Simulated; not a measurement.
# CuF6Zr, r2SCAN: a self-consistent calculation at fixed positions

Program: an electronic-structure code (development build), plane waves with its own PAW datasets. The cell is a known structure type with other elements put in, at an estimated volume. It was generated, and needn't be a real material.

## Input

Lengths are in Å, energies in eV and positions fractional. Keys for the starting density, mixing and convergence are left out.

```yaml
crystal:
  lattice:
    - [0.0, 4.056834, 4.056834]
    - [4.056834, 0.0, 4.056834]
    - [4.056834, 4.056834, 0.0]
  atoms:
    - { symbol: Cu, position: [0.5, 0.5, 0.5] }
    - { symbol: F, position: [0.24318, 0.24318, 0.75682] }
    - { symbol: F, position: [0.75682, 0.75682, 0.24318] }
    - { symbol: F, position: [0.75682, 0.24318, 0.24318] }
    - { symbol: F, position: [0.24318, 0.75682, 0.75682] }
    - { symbol: F, position: [0.24318, 0.75682, 0.24318] }
    - { symbol: F, position: [0.75682, 0.24318, 0.75682] }
    - { symbol: Zr, position: [0.0, 0.0, 0.0] }
kpoints:
  mp_grid: { grid: [4, 4, 4], shift: [0.0, 0.0, 0.0] }
magnetization:
  spin_polarized: false
scf:
  occupations: { method: gaussian, width: 0.0317 }
  lower_state_search: "off"
hamiltonian:
  pseudopotentials: { kind: paw }
  xc: r2scan
basis:
  ecutwfc: 500
```

## Result

- Free energy: -15691.8078 eV per cell, -1961.4760 eV per atom (its zero depends on the PAW datasets)
- Energy extrapolated to zero smearing: -15691.8039 eV per cell
- Valence electrons: 73
- k-points at the start of the run: 8
- Spin: not polarised

Electrons near each atom are the smooth valence density's integral over a sphere (radii in Å: Cu 1.40, F 0.96, Zr 1.40). The spheres may overlap, only waves up to 11 Å⁻¹ are summed, and the values aren't ionic charges.

| Atom | Electrons |
|---|---|
| Cu 1 | 18.20 |
| F 2 | 6.77 |
| F 3 | 6.77 |
| F 4 | 6.77 |
| F 5 | 6.77 |
| F 6 | 6.77 |
| F 7 | 6.77 |
| Zr 8 | 10.71 |

Long-wave Fourier components of the smooth valence density, as its integral over the cell times exp(-iG·r), in electrons:

| h k l | d, Å | Re | Im |
|---|---|---|---|
| 0 0 1 | 4.684 | -6.57 | 0.00 |
| 0 1 0 | 4.684 | -6.57 | 0.00 |
| 1 0 0 | 4.684 | -6.57 | 0.00 |
| 1 1 1 | 4.684 | -6.57 | 0.00 |
| 0 1 1 | 4.057 | 35.8 | 0.00 |
| 1 0 1 | 4.057 | 35.8 | 0.00 |
| 1 1 0 | 4.057 | 35.8 | 0.00 |
| 0 1 -1 | 2.869 | 8.91 | 0.00 |
| 1 0 -1 | 2.869 | 8.91 | 0.00 |
| 1 1 2 | 2.869 | 8.91 | 0.00 |
| 1 2 1 | 2.869 | 8.91 | 0.00 |
| 1 -1 0 | 2.869 | 8.91 | 0.00 |
| 2 1 1 | 2.869 | 8.91 | 0.00 |
| 0 1 2 | 2.446 | -8.92 | 0.00 |

This state isn't known to be the ground state.
